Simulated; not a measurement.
# O6Ba2Mn, PBE: a self-consistent calculation at fixed positions

Program: an electronic-structure code (development build), plane waves with its own PAW datasets. The cell is a crystal's, with a point defect. It was generated, and needn't be a real material.

## Input

Lengths are in Å, energies in eV and positions fractional. Keys for the starting density, mixing and convergence are left out.

```yaml
crystal:
  lattice:
    - [0.130811, 4.163659, 4.290376]
    - [4.420959, 0.204698, 4.216489]
    - [4.341863, 4.010676, 0.283794]
  atoms:
    - { symbol: O, position: [0.739297, 0.267363, 0.254057] }
    - { symbol: O, position: [0.268394, 0.727678, 0.276805] }
    - { symbol: O, position: [0.256704, 0.745198, 0.723104] }
    - { symbol: O, position: [0.74503, 0.260512, 0.737036] }
    - { symbol: O, position: [0.269586, 0.269335, 0.728089] }
    - { symbol: O, position: [0.735625, 0.734335, 0.262253] }
    - { symbol: Ba, position: [0.25127, 0.250904, 0.26536] }
    - { symbol: Ba, position: [0.744386, 0.739173, 0.764699] }
    - { symbol: Mn, position: [0.979584, 0.004368, 0.017833] }
kpoints:
  mp_grid: { grid: [4, 4, 4], shift: [0.0, 0.0, 0.0] }
magnetization:
  spin_polarized: false
scf:
  occupations: { method: fermi_dirac }
  lower_state_search: "off"
hamiltonian:
  pseudopotentials: { kind: paw }
  xc: pbe
basis:
  ecutwfc: 420
```

## Result

- Free energy: -19196.6987 eV per cell, -2132.9665 eV per atom (its zero depends on the PAW datasets)
- Energy extrapolated to zero smearing: -19196.5189 eV per cell
- Valence electrons: 71
- k-points at the start of the run: 36
- Spin: not polarised

Electrons near each atom are the smooth valence density's integral over a sphere (radii in Å: O 0.95, Ba 1.40, Mn 1.40). The spheres may overlap, only waves up to 11 Å⁻¹ are summed, and the values aren't ionic charges.

| Atom | Electrons |
|---|---|
| O 1 | 5.40 |
| O 2 | 5.32 |
| O 3 | 5.36 |
| O 4 | 5.36 |
| O 5 | 5.33 |
| O 6 | 5.36 |
| Ba 7 | 7.36 |
| Ba 8 | 7.36 |
| Mn 9 | 14.21 |

Long-wave Fourier components of the smooth valence density, as its integral over the cell times exp(-iG·r), in electrons:

| h k l | d, Å | Re | Im |
|---|---|---|---|
| 1 1 1 | 5.010 | 10.0 | -0.18 |
| 1 0 0 | 4.814 | 9.60 | 1.64 |
| 0 1 0 | 4.675 | 8.92 | -0.36 |
| 0 0 1 | 4.564 | 8.69 | -1.41 |
| 0 1 1 | 4.312 | 11.2 | -1.17 |
| 1 1 0 | 4.096 | 11.7 | 0.67 |
| 1 0 1 | 3.973 | 11.8 | 2.88 |
| 1 2 1 | 3.045 | 8.74 | -0.61 |
| 2 1 1 | 2.986 | 8.57 | 2.35 |
| 1 1 2 | 2.935 | 8.30 | -2.12 |
| 1 -1 0 | 2.909 | 7.96 | 1.62 |
| 1 0 -1 | 2.899 | 7.71 | 3.98 |
| 0 1 -1 | 2.734 | 7.36 | 0.30 |
| 1 2 2 | 2.634 | 9.12 | -1.13 |

This state isn't known to be the ground state.
